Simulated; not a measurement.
# CoF6Rb2, r2SCAN +U: a self-consistent calculation at fixed positions

Program: an electronic-structure code (development build), plane waves with its own PAW datasets. The cell is a known structure type with other elements put in, at an estimated volume. It was generated, and needn't be a real material.

## Input

Lengths are in Å, energies in eV and positions fractional. Keys for the starting density, mixing and convergence are left out.

```yaml
crystal:
  lattice:
    - [2.967842, 5.14045, 0.0]
    - [-2.967842, 5.14045, 0.0]
    - [0.0, 0.0, 4.693677]
  atoms:
    - { symbol: Co, position: [0.0, 0.0, 0.0] }
    - { symbol: F, position: [0.156, 0.688, 0.202] }
    - { symbol: F, position: [0.156, 0.156, 0.202] }
    - { symbol: F, position: [0.688, 0.156, 0.202] }
    - { symbol: F, position: [0.844, 0.312, 0.798] }
    - { symbol: F, position: [0.312, 0.844, 0.798] }
    - { symbol: F, position: [0.844, 0.844, 0.798] }
    - { symbol: Rb, position: [0.33333, 0.33334, 0.669] }
    - { symbol: Rb, position: [0.66667, 0.66666, 0.331] }
kpoints:
  mp_grid: { grid: [4, 4, 4], shift: [0.0, 0.0, 0.5] }
magnetization:
  spin_polarized: true
scf:
  occupations: { method: cold, width: 0.0199 }
hamiltonian:
  pseudopotentials: { kind: paw }
  xc: r2scan
  hubbard:
    projectors: all-electron-ortho-atomic
    sites:
      - { species: Co, l: d, u_eff: 6.63 }
      - { species: F, l: p, u_eff: 0.0 }
    v: [{ species: [Co, F], l: [d, p], v: 0.35, r_cut: 2.236 }]
basis:
  ecutwfc: 500
```

## Result

- Free energy: -16548.1124 eV per cell, -1838.6792 eV per atom (its zero depends on the PAW datasets)
- Energy extrapolated to zero smearing: -16548.1124 eV per cell
- Valence electrons: 77
- k-points at the start of the run: 32 (the crystal's symmetry wasn't imposed)
- Spin: collinear
- Total spin moment of the cell: about 1.0 μB

Electrons near each atom are the smooth valence density's integral over a sphere (radii in Å: Co 1.39, F 0.96, Rb 1.40). The spheres may overlap, only waves up to 11 Å⁻¹ are summed, and the values aren't ionic charges. The spin moments are the program's own, from other spheres that don't overlap.

| Atom | Electrons | Spin moment, μB |
|---|---|---|
| Co 1 | 17.69 | 1.59 |
| F 2 | 6.69 | -0.12 |
| F 3 | 6.69 | -0.12 |
| F 4 | 6.69 | -0.12 |
| F 5 | 6.69 | -0.12 |
| F 6 | 6.69 | -0.12 |
| F 7 | 6.69 | -0.12 |
| Rb 8 | 7.45 | 0.00 |
| Rb 9 | 7.45 | 0.00 |

Long-wave Fourier components of the smooth valence density, as the integral over the cell of the density times exp(-iG·r), in electrons:

| h k l | d, Å | Re | Im |
|---|---|---|---|
| 0 1 0 | 5.141 | 17.7 | 0.00 |
| 1 0 0 | 5.141 | 17.7 | 0.00 |
| 1 1 0 | 5.141 | 17.7 | 0.00 |
| 0 0 1 | 4.694 | 19.7 | 0.00 |
| 0 1 1 | 3.466 | 17.1 | 0.00 |
| 0 1 -1 | 3.466 | 18.6 | 0.00 |
| 1 0 1 | 3.466 | 17.1 | 0.00 |
| 1 0 -1 | 3.466 | 18.6 | 0.00 |
| 1 1 1 | 3.466 | 18.6 | 0.00 |
| 1 1 -1 | 3.466 | 17.1 | 0.00 |
| 1 -1 0 | 2.968 | 9.79 | 0.00 |
| 1 2 0 | 2.968 | 9.79 | 0.00 |
| 2 1 0 | 2.968 | 9.79 | 0.00 |
| 0 2 0 | 2.570 | -6.80 | 0.00 |

This state isn't known to be the ground state.
